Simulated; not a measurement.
# ZrCs2Br6, r2SCAN: a self-consistent calculation at fixed positions

Program: an electronic-structure code (development build), plane waves with its own PAW datasets. The cell is a known structure type with other elements put in, at an estimated volume. It was generated, and needn't be a real material.

## Input

Lengths are in Å, energies in eV and positions fractional. Keys for the starting density, mixing and convergence are left out.

```yaml
crystal:
  lattice:
    - [0.0, 5.462696, 5.462696]
    - [5.462696, 0.0, 5.462696]
    - [5.462696, 5.462696, 0.0]
  atoms:
    - { symbol: Zr, position: [0.0, 0.0, 0.0] }
    - { symbol: Cs, position: [0.25, 0.25, 0.25] }
    - { symbol: Cs, position: [0.75, 0.75, 0.75] }
    - { symbol: Br, position: [0.765, 0.235, 0.235] }
    - { symbol: Br, position: [0.235, 0.765, 0.235] }
    - { symbol: Br, position: [0.235, 0.765, 0.765] }
    - { symbol: Br, position: [0.765, 0.235, 0.765] }
    - { symbol: Br, position: [0.235, 0.235, 0.765] }
    - { symbol: Br, position: [0.765, 0.765, 0.235] }
kpoints:
  mp_grid: { grid: [3, 3, 3], shift: [0.0, 0.0, 0.0] }
magnetization:
  spin_polarized: false
scf:
  occupations: { method: fermi_dirac }
  lower_state_search: "off"
hamiltonian:
  pseudopotentials: { kind: paw }
  xc: r2scan
basis:
  ecutwfc: 500
```

## Result

- Free energy: -32341.1789 eV per cell, -3593.4643 eV per atom (its zero depends on the PAW datasets)
- Energy extrapolated to zero smearing: -32341.1789 eV per cell
- Valence electrons: 72
- k-points at the start of the run: 4
- Spin: not polarised

Electrons near each atom are the smooth valence density's integral over a sphere (radii in Å: Zr 1.40, Cs 1.40, Br 1.40). The spheres may overlap, only waves up to 11 Å⁻¹ are summed, and the values aren't ionic charges.

| Atom | Electrons |
|---|---|
| Zr 1 | 10.00 |
| Cs 2 | 6.67 |
| Cs 3 | 6.67 |
| Br 4 | 6.16 |
| Br 5 | 6.16 |
| Br 6 | 6.16 |
| Br 7 | 6.16 |
| Br 8 | 6.16 |
| Br 9 | 6.16 |

Long-wave Fourier components of the smooth valence density, as its integral over the cell times exp(-iG·r), in electrons:

| h k l | d, Å | Re | Im |
|---|---|---|---|
| 0 1 0 | 6.308 | 13.0 | 0.00 |
| 1 0 0 | 6.308 | 13.0 | 0.00 |
| 1 1 1 | 6.308 | 13.0 | 0.00 |
| 0 0 1 | 6.308 | 13.0 | 0.00 |
| 0 1 1 | 5.463 | 7.93 | 0.00 |
| 1 0 1 | 5.463 | 7.93 | 0.00 |
| 1 1 0 | 5.463 | 7.93 | 0.00 |
| 1 -1 0 | 3.863 | 8.22 | 0.00 |
| 1 2 1 | 3.863 | 8.22 | 0.00 |
| 2 1 1 | 3.863 | 8.22 | 0.00 |
| 0 1 -1 | 3.863 | 8.22 | 0.00 |
| 1 0 -1 | 3.863 | 8.22 | 0.00 |
| 1 1 2 | 3.863 | 8.22 | 0.00 |
| 0 2 1 | 3.294 | 5.73 | 0.00 |

This state isn't known to be the ground state.
